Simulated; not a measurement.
# Ce3Ti3Tl3, PBE +U: a self-consistent calculation at fixed positions

Program: an electronic-structure code (development build), plane waves with its own PAW datasets. The cell is a known structure type with other elements put in, at an estimated volume. It was generated, and needn't be a real material.

## Input

Lengths are in Å, energies in eV and positions fractional. Keys for the starting density, mixing and convergence are left out.

```yaml
crystal:
  lattice:
    - [4.05527812, 7.02394696, 0.0]
    - [-4.05527812, 7.02394696, 0.0]
    - [0.0, 0.0, 4.09678178]
  atoms:
    - { symbol: Ce, position: [0.585, 0.415, 0.5], spin: 1.0 }
    - { symbol: Ce, position: [0.415, 0.0, 0.5], spin: 1.0 }
    - { symbol: Ce, position: [0.0, 0.585, 0.5], spin: 1.0 }
    - { symbol: Ti, position: [0.0, 0.0, 0.5], spin: 1.0 }
    - { symbol: Ti, position: [0.3333, 0.3334, 0.0], spin: 1.0 }
    - { symbol: Ti, position: [0.6667, 0.6666, 0.0], spin: 1.0 }
    - { symbol: Tl, position: [0.245, 0.755, 0.0], spin: 0.0 }
    - { symbol: Tl, position: [0.755, 0.0, 0.0], spin: 0.0 }
    - { symbol: Tl, position: [0.0, 0.245, 0.0], spin: 0.0 }
kpoints:
  mp_grid: { grid: [3, 3, 5], shift: [0.0, 0.0, 0.5] }
magnetization:
  spin_polarized: true
scf:
  occupations: { method: cold, width: 0.0451 }
hamiltonian:
  pseudopotentials: { kind: paw }
  xc: pbe
  hubbard: { projectors: atomic, sites: [{ species: Ti, l: d, u_eff: 4.86 }] }
basis:
  ecutwfc: 420
```

## Result

- Free energy: -61545.7556 eV per cell, -6838.4173 eV per atom (its zero depends on the PAW datasets)
- Energy extrapolated to zero smearing: -61545.7562 eV per cell
- Valence electrons: 111
- k-points at the start of the run: 23 (the crystal's symmetry wasn't imposed)
- Spin: collinear
- Total spin moment of the cell: about 12.5 μB

Electrons near each atom are the smooth valence density's integral over a sphere (radii in Å: Ce 1.40, Ti 1.40, Tl 1.40). The spheres may overlap, only waves up to 11 Å⁻¹ are summed, and the values aren't ionic charges. The spin moments are the program's own, from other spheres that don't overlap.

| Atom | Electrons | Spin moment, μB |
|---|---|---|
| Ce 1 | 9.36 | 1.15 |
| Ce 2 | 9.36 | 1.15 |
| Ce 3 | 9.35 | 1.17 |
| Ti 4 | 10.84 | 1.94 |
| Ti 5 | 10.80 | 2.25 |
| Ti 6 | 10.80 | 2.25 |
| Tl 7 | 11.45 | 0.01 |
| Tl 8 | 11.45 | 0.01 |
| Tl 9 | 11.45 | 0.01 |

Long-wave Fourier components of the smooth valence density, as its integral over the cell times exp(-iG·r), in electrons:

| h k l | d, Å | Re | Im |
|---|---|---|---|
| 0 1 0 | 7.024 | 4.99 | 0.02 |
| 1 0 0 | 7.024 | 5.00 | 0.00 |
| 1 1 0 | 7.024 | 5.00 | 0.02 |
| 0 0 1 | 4.097 | 15.4 | 0.00 |
| 1 -1 0 | 4.055 | 9.82 | 4.55 |
| 1 2 0 | 4.055 | 9.81 | 4.54 |
| 2 1 0 | 4.055 | 9.82 | -4.55 |
| 0 1 1 | 3.539 | -3.59 | -0.02 |
| 0 1 -1 | 3.539 | -3.59 | -0.02 |
| 1 0 1 | 3.539 | -3.58 | 0.00 |
| 1 0 -1 | 3.539 | -3.58 | 0.00 |
| 1 1 1 | 3.539 | -3.58 | -0.02 |
| 1 1 -1 | 3.539 | -3.58 | -0.02 |
| 0 2 0 | 3.512 | 3.19 | 0.03 |

This state isn't known to be the ground state. An open f shell has many self-consistent states, and a run often ends in a higher one.
